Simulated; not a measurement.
# Ce2Cs2Se6Cu2, PBEsol: a self-consistent calculation at fixed positions

Program: an electronic-structure code (development build), plane waves with its own PAW datasets. The cell is a known structure type with other elements put in, at an estimated volume. It was generated, and needn't be a real material.

## Input

Lengths are in Å, energies in eV and positions fractional. Keys for the starting density, mixing and convergence are left out.

```yaml
crystal:
  lattice:
    - [4.19355442, 0.0, 0.0]
    - [2.09677771, -8.05582962, 0.0]
    - [0.0, 0.0, -11.06036553]
  atoms:
    - { symbol: Ce, position: [0.0, 0.0, 0.0] }
    - { symbol: Ce, position: [0.0, 0.0, 0.5] }
    - { symbol: Cs, position: [0.74114, 0.51772, 0.75] }
    - { symbol: Cs, position: [0.25886, 0.48228, 0.25] }
    - { symbol: Se, position: [0.38191, 0.23618, 0.94343] }
    - { symbol: Se, position: [0.61809, 0.76382, 0.44343] }
    - { symbol: Se, position: [0.61809, 0.76382, 0.05657] }
    - { symbol: Se, position: [0.38191, 0.23618, 0.55657] }
    - { symbol: Se, position: [0.05438, 0.89124, 0.75] }
    - { symbol: Se, position: [0.94562, 0.10876, 0.25] }
    - { symbol: Cu, position: [0.4595, 0.081, 0.75] }
    - { symbol: Cu, position: [0.5405, 0.919, 0.25] }
kpoints:
  mp_grid: { grid: [5, 3, 2], shift: [0.5, 0.0, 0.5] }
magnetization:
  spin_polarized: false
scf:
  occupations: { method: fermi_dirac }
  lower_state_search: "off"
hamiltonian:
  pseudopotentials: { kind: paw }
  xc: pbesol
basis:
  ecutwfc: 420
```

## Result

- Free energy: -69879.0417 eV per cell, -5823.2535 eV per atom (its zero depends on the PAW datasets)
- Energy extrapolated to zero smearing: -69878.9918 eV per cell
- Valence electrons: 176
- k-points at the start of the run: 8
- Spin: not polarised

Electrons near each atom are the smooth valence density's integral over a sphere (radii in Å: Ce 1.40, Cs 1.40, Se 1.40, Cu 1.40). The spheres may overlap, only waves up to 11 Å⁻¹ are summed, and the values aren't ionic charges.

| Atom | Electrons |
|---|---|
| Ce 1 | 9.26 |
| Ce 2 | 9.26 |
| Cs 3 | 6.70 |
| Cs 4 | 6.70 |
| Se 5 | 15.05 |
| Se 6 | 15.05 |
| Se 7 | 15.05 |
| Se 8 | 15.05 |
| Se 9 | 15.08 |
| Se 10 | 15.08 |
| Cu 11 | 18.45 |
| Cu 12 | 18.45 |

Long-wave Fourier components of the smooth valence density, as its integral over the cell times exp(-iG·r), in electrons:

| h k l | d, Å | Re | Im |
|---|---|---|---|
| 0 1 0 | 8.056 | 66.0 | 0.00 |
| 0 1 1 | 6.512 | 17.7 | 0.00 |
| 0 1 -1 | 6.512 | -17.7 | 0.00 |
| 0 0 2 | 5.530 | -15.2 | 0.00 |
| 0 1 2 | 4.559 | -20.8 | 0.00 |
| 0 1 -2 | 4.559 | -20.8 | 0.00 |
| 1 0 0 | 4.058 | -32.1 | 0.00 |
| 1 1 0 | 4.058 | -32.1 | 0.00 |
| 0 2 0 | 4.028 | -5.69 | 0.00 |
| 1 0 1 | 3.810 | 19.3 | 0.00 |
| 1 0 -1 | 3.810 | -19.3 | 0.00 |
| 1 1 1 | 3.810 | -19.3 | 0.00 |
| 1 1 -1 | 3.810 | 19.3 | 0.00 |
| 0 2 1 | 3.785 | 7.56 | 0.00 |

This state isn't known to be the ground state.
